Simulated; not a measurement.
# La2InMgO6, r2SCAN0: a self-consistent calculation at fixed positions

Program: an electronic-structure code (development build), plane waves with its own PAW datasets. The cell is a known structure type with other elements put in, at an estimated volume. It was generated, and needn't be a real material.

## Input

Lengths are in Å, energies in eV and positions fractional. Keys for the starting density, mixing and convergence are left out.

```yaml
crystal:
  lattice:
    - [2.829988, 1.633893, 4.562039]
    - [-2.829988, 1.633893, 4.562039]
    - [0.0, -3.267786, 4.562039]
  atoms:
    - { symbol: La, position: [0.752, 0.752, 0.752] }
    - { symbol: In, position: [0.503, 0.503, 0.503] }
    - { symbol: Mg, position: [0.0, 0.0, 0.0] }
    - { symbol: O, position: [0.69, 0.255, 0.789] }
    - { symbol: O, position: [0.789, 0.69, 0.255] }
    - { symbol: O, position: [0.255, 0.789, 0.69] }
    - { symbol: O, position: [0.208, 0.324, 0.735] }
    - { symbol: O, position: [0.735, 0.208, 0.324] }
    - { symbol: O, position: [0.324, 0.735, 0.208] }
    - { symbol: La, position: [0.248, 0.248, 0.248] }
kpoints:
  mp_grid: { grid: [2, 2, 2], shift: [0, 0, 0] }
magnetization:
  spin_polarized: false
scf:
  occupations: { method: fermi_dirac }
hamiltonian:
  pseudopotentials: { kind: paw }
  xc: r2scan0
basis:
  ecutwfc: 500
```

## Result

The hybrid ran on the mesh above. Its free energy and density were then corrected to a 4×4×4 mesh, by adding the change that an r2SCAN run showed between the two meshes.

- Free energy: -23484.7697 eV per cell, -2348.4770 eV per atom (its zero depends on the PAW datasets)
- Valence electrons: 81
- k-points at the start of the run: 4
- Spin: not polarised

Electrons near each atom are the smooth valence density's integral over a sphere (radii in Å: La 1.40, In 1.40, Mg 1.40, O 0.95). The spheres may overlap, only waves up to 11 Å⁻¹ are summed, and the values aren't ionic charges.

| Atom | Electrons |
|---|---|
| La 1 | 8.02 |
| In 2 | 13.26 |
| Mg 3 | 9.53 |
| O 4 | 5.80 |
| O 5 | 5.80 |
| O 6 | 5.80 |
| O 7 | 5.79 |
| O 8 | 5.79 |
| O 9 | 5.79 |
| La 10 | 7.99 |

Long-wave Fourier components of the smooth valence density, as its integral over the cell times exp(-iG·r), in electrons:

| h k l | d, Å | Re | Im |
|---|---|---|---|
| 0 0 1 | 4.615 | -3.80 | 0.40 |
| 0 1 0 | 4.615 | -3.80 | 0.40 |
| 1 0 0 | 4.615 | -3.80 | 0.40 |
| 1 1 1 | 4.562 | -5.43 | 0.55 |
| 0 1 1 | 3.985 | 14.9 | 0.30 |
| 1 0 1 | 3.985 | 14.9 | 0.30 |
| 1 1 0 | 3.985 | 14.9 | 0.30 |
| 0 1 -1 | 2.830 | 11.6 | 0.76 |
| 1 0 -1 | 2.830 | 11.6 | -0.76 |
| 1 -1 0 | 2.830 | 11.6 | 0.76 |
| 1 1 2 | 2.806 | 13.5 | 0.01 |
| 1 2 1 | 2.806 | 13.5 | 0.01 |
| 2 1 1 | 2.806 | 13.5 | 0.01 |
| 1 -1 1 | 2.413 | 1.36 | -0.54 |

This state isn't known to be the ground state.
